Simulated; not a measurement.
# Si2Co2Nd, r2SCAN: a self-consistent calculation at fixed positions

Program: an electronic-structure code (development build), plane waves with its own PAW datasets. The cell is a known structure type with other elements put in, then strained and with its atoms displaced. It was generated, and needn't be a real material.

## Input

Lengths are in Å, energies in eV and positions fractional. Keys for the starting density, mixing and convergence are left out.

```yaml
crystal:
  lattice:
    - [-0.078407, 3.977437, 0.145265]
    - [3.786308, -0.078407, 0.160329]
    - [1.655465, 1.769679, -4.609178]
  atoms:
    - { symbol: Si, position: [0.375941, 0.34938, 0.234929] }
    - { symbol: Si, position: [0.639443, 0.670624, 0.760515] }
    - { symbol: Co, position: [0.748568, 0.286159, 0.461394] }
    - { symbol: Co, position: [0.232123, 0.764279, 0.500575] }
    - { symbol: Nd, position: [0.968625, 0.05227, 0.991149] }
kpoints:
  mp_grid: { grid: [5, 5, 4], shift: [0.5, 0.0, 0.0] }
magnetization:
  spin_polarized: false
scf:
  occupations: { method: fermi_dirac, width: 0.024 }
  lower_state_search: standard
hamiltonian:
  pseudopotentials: { kind: paw }
  xc: r2scan
basis:
  ecutwfc: 500
```

## Result

- Free energy: -18885.8449 eV per cell, -3777.1690 eV per atom (its zero depends on the PAW datasets)
- Energy extrapolated to zero smearing: -18885.8341 eV per cell
- Valence electrons: 56
- k-points at the start of the run: 51
- Spin: not polarised

Electrons near each atom are the smooth valence density's integral over a sphere (radii in Å: Si 1.40, Co 1.39, Nd 1.40). The spheres may overlap, only waves up to 11 Å⁻¹ are summed, and the values aren't ionic charges.

| Atom | Electrons |
|---|---|
| Si 1 | 4.15 |
| Si 2 | 3.91 |
| Co 3 | 17.16 |
| Co 4 | 17.11 |
| Nd 5 | 11.77 |

Long-wave Fourier components of the smooth valence density, as its integral over the cell times exp(-iG·r), in electrons:

| h k l | d, Å | Re | Im |
|---|---|---|---|
| 0 0 1 | 4.739 | -19.1 | -2.99 |
| 1 0 0 | 3.763 | 7.20 | 1.90 |
| 0 1 0 | 3.615 | 3.97 | -2.22 |
| 1 0 1 | 3.562 | 7.01 | 2.48 |
| 0 1 1 | 3.406 | 3.13 | -1.87 |
| 1 -1 0 | 2.798 | -17.0 | -2.36 |
| 1 1 1 | 2.674 | -16.9 | -1.09 |
| 1 0 -1 | 2.569 | 1.98 | 0.92 |
| 0 1 -1 | 2.532 | 9.86 | -3.18 |
| 1 1 0 | 2.450 | 26.6 | -2.73 |
| 1 -1 1 | 2.420 | 24.5 | 9.88 |
| 1 -1 -1 | 2.399 | 26.1 | 4.26 |
| 1 0 2 | 2.384 | 0.66 | 0.09 |
| 0 0 2 | 2.369 | 24.1 | 5.50 |

This state isn't known to be the ground state.
